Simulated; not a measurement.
# DyAg2In, PBE +U: a self-consistent calculation at fixed positions

Program: an electronic-structure code (development build), plane waves with its own PAW datasets. The cell is strained, with displaced atoms. It was generated, and needn't be a real material.

## Input

Lengths are in Å, energies in eV and positions fractional. Keys for the starting density, mixing and convergence are left out.

```yaml
crystal:
  lattice:
    - [-0.087326, 3.564075, 3.634066]
    - [3.356788, 0.045761, 3.500979]
    - [3.502369, 3.576569, -0.09982]
  atoms:
    - { symbol: Dy, position: [0.968763, 0.037631, 0.000774], spin: 5.0 }
    - { symbol: Ag, position: [0.246213, 0.249359, 0.253313] }
    - { symbol: Ag, position: [0.758588, 0.730793, 0.74537] }
    - { symbol: In, position: [0.493882, 0.508436, 0.496424] }
kpoints:
  mp_grid: { grid: [4, 5, 4], shift: [0.0, 0.0, 0.0] }
magnetization:
  spin_polarized: true
scf:
  occupations: { method: fermi_dirac }
hamiltonian:
  pseudopotentials: { kind: paw }
  xc: pbe
  hubbard:
    projectors: all-electron-ortho-atomic
    sites: [{ species: Dy, l: f, u_eff: 5.26 }]
basis:
  ecutwfc: 420
```

## Result

- Free energy: -31384.8690 eV per cell, -7846.2173 eV per atom (its zero depends on the PAW datasets)
- Energy extrapolated to zero smearing: -31384.8342 eV per cell
- Valence electrons: 71
- k-points at the start of the run: 42
- Spin: collinear
- Total spin moment of the cell: about 5.2 μB

Electrons near each atom are the smooth valence density's integral over a sphere (radii in Å: Dy 1.40, Ag 1.40, In 1.40). The spheres may overlap, only waves up to 11 Å⁻¹ are summed, and the values aren't ionic charges. The spin moments are the program's own, from other spheres that don't overlap.

| Atom | Electrons | Spin moment, μB |
|---|---|---|
| Dy 1 | 17.70 | 5.04 |
| Ag 2 | 18.08 | 0.00 |
| Ag 3 | 18.10 | 0.00 |
| In 4 | 11.43 | 0.00 |

Eigenvalues of the Hubbard occupation matrices (spin up; spin down):

- Dy 1 4f: 1.00 1.00 1.00 1.00 1.00 1.00 1.00; 0.00 0.01 0.01 0.01 0.01 1.00 1.00

Long-wave Fourier components of the smooth valence density, as its integral over the cell times exp(-iG·r), in electrons:

| h k l | d, Å | Re | Im |
|---|---|---|---|
| 0 0 1 | 4.192 | 4.81 | -0.30 |
| 1 0 0 | 4.170 | 6.46 | 2.57 |
| 1 1 1 | 4.037 | 6.80 | -0.68 |
| 0 1 0 | 3.967 | 3.31 | -3.09 |
| 1 1 0 | 3.611 | -5.60 | -2.04 |
| 1 0 1 | 3.547 | -5.88 | 3.49 |
| 0 1 1 | 3.467 | -5.85 | -5.40 |
| 1 0 -1 | 2.588 | 39.6 | 1.87 |
| 2 1 1 | 2.543 | 39.1 | 2.73 |
| 0 1 -1 | 2.518 | 38.5 | -1.67 |
| 1 1 2 | 2.501 | 38.5 | 0.86 |
| 1 -1 0 | 2.459 | 36.8 | 3.33 |
| 1 2 1 | 2.423 | 36.7 | -0.79 |
| 2 1 0 | 2.210 | 3.69 | 1.34 |

This state isn't known to be the ground state. An open f shell has many self-consistent states, and a run often ends in a higher one.
